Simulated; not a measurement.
# Ba2PdO3GdSi2Au2, a composed functional: a self-consistent calculation at fixed positions

Program: an electronic-structure code (development build), plane waves with its own PAW datasets. The cell is a stack of two films. It was generated, and needn't be a real material.

## Input

Lengths are in Å, energies in eV and positions fractional. Keys for the starting density, mixing and convergence are left out.

```yaml
crystal:
  lattice:
    - [4.155981, -0.001471, 0.004867]
    - [0.001428, -4.046519, -0.001584]
    - [0.014365, 0.004815, 12.267173]
  atoms:
    - { symbol: Ba, position: [0.937046, 0.002679, 0.284853] }
    - { symbol: Ba, position: [0.444082, 0.489377, 0.068464] }
    - { symbol: Pd, position: [0.446272, 0.486176, 0.425902] }
    - { symbol: O, position: [0.951924, 0.501658, 0.424514] }
    - { symbol: O, position: [0.96847, 0.999383, 0.076358] }
    - { symbol: O, position: [0.450862, 0.505987, 0.275849] }
    - { symbol: Gd, position: [0.44834, 0.181913, 0.80394] }
    - { symbol: Si, position: [0.94695, 0.654993, 0.91524] }
    - { symbol: Si, position: [0.964869, 0.674434, 0.712582] }
    - { symbol: Au, position: [0.427963, 0.681096, 0.592695] }
    - { symbol: Au, position: [0.955614, 0.168177, 0.588255] }
kpoints:
  mp_grid: { grid: [4, 5, 2], shift: [0.0, 0.0, 0.5] }
magnetization:
  spin_polarized: false
scf:
  occupations: { method: fermi_dirac }
  lower_state_search: standard
hamiltonian:
  pseudopotentials: { kind: paw }
  xc: { exchange: r2scan, correlation: pbesol }
basis:
  ecutwfc: 500
```

## Result

- Free energy: -57641.6839 eV per cell, -5240.1531 eV per atom (its zero depends on the PAW datasets)
- Energy extrapolated to zero smearing: -57641.6023 eV per cell
- Valence electrons: 120
- k-points at the start of the run: 20
- Spin: not polarised

Electrons near each atom are the smooth valence density's integral over a sphere (radii in Å: Ba 1.40, Pd 1.40, O 0.95, Gd 1.40, Si 1.40, Au 1.40). The spheres may overlap, only waves up to 11 Å⁻¹ are summed, and the values aren't ionic charges.

| Atom | Electrons |
|---|---|
| Ba 1 | 7.42 |
| Ba 2 | 7.47 |
| Pd 3 | 18.05 |
| O 4 | 5.67 |
| O 5 | 5.57 |
| O 6 | 5.74 |
| Gd 7 | 15.83 |
| Si 8 | 3.26 |
| Si 9 | 3.60 |
| Au 10 | 18.27 |
| Au 11 | 17.92 |

Long-wave Fourier components of the smooth valence density, as its integral over the cell times exp(-iG·r), in electrons:

| h k l | d, Å | Re | Im |
|---|---|---|---|
| 0 0 1 | 12.267 | -33.1 | 9.57 |
| 0 0 2 | 6.134 | 9.73 | -7.31 |
| 1 0 0 | 4.156 | -15.7 | -8.84 |
| 0 0 3 | 4.089 | -1.28 | 1.87 |
| 0 1 0 | 4.046 | -14.7 | -9.15 |
| 1 0 1 | 3.939 | 6.69 | -2.20 |
| 1 0 -1 | 3.933 | 0.21 | 7.86 |
| 0 1 -1 | 3.844 | 9.06 | -14.6 |
| 0 1 1 | 3.842 | 23.6 | 9.83 |
| 1 0 2 | 3.444 | 7.04 | -13.3 |
| 1 0 -2 | 3.437 | 3.77 | 13.3 |
| 0 1 -2 | 3.379 | -19.5 | 19.2 |
| 0 1 2 | 3.377 | -4.97 | -6.50 |
| 0 0 4 | 3.067 | -14.2 | -24.6 |

This state isn't known to be the ground state.
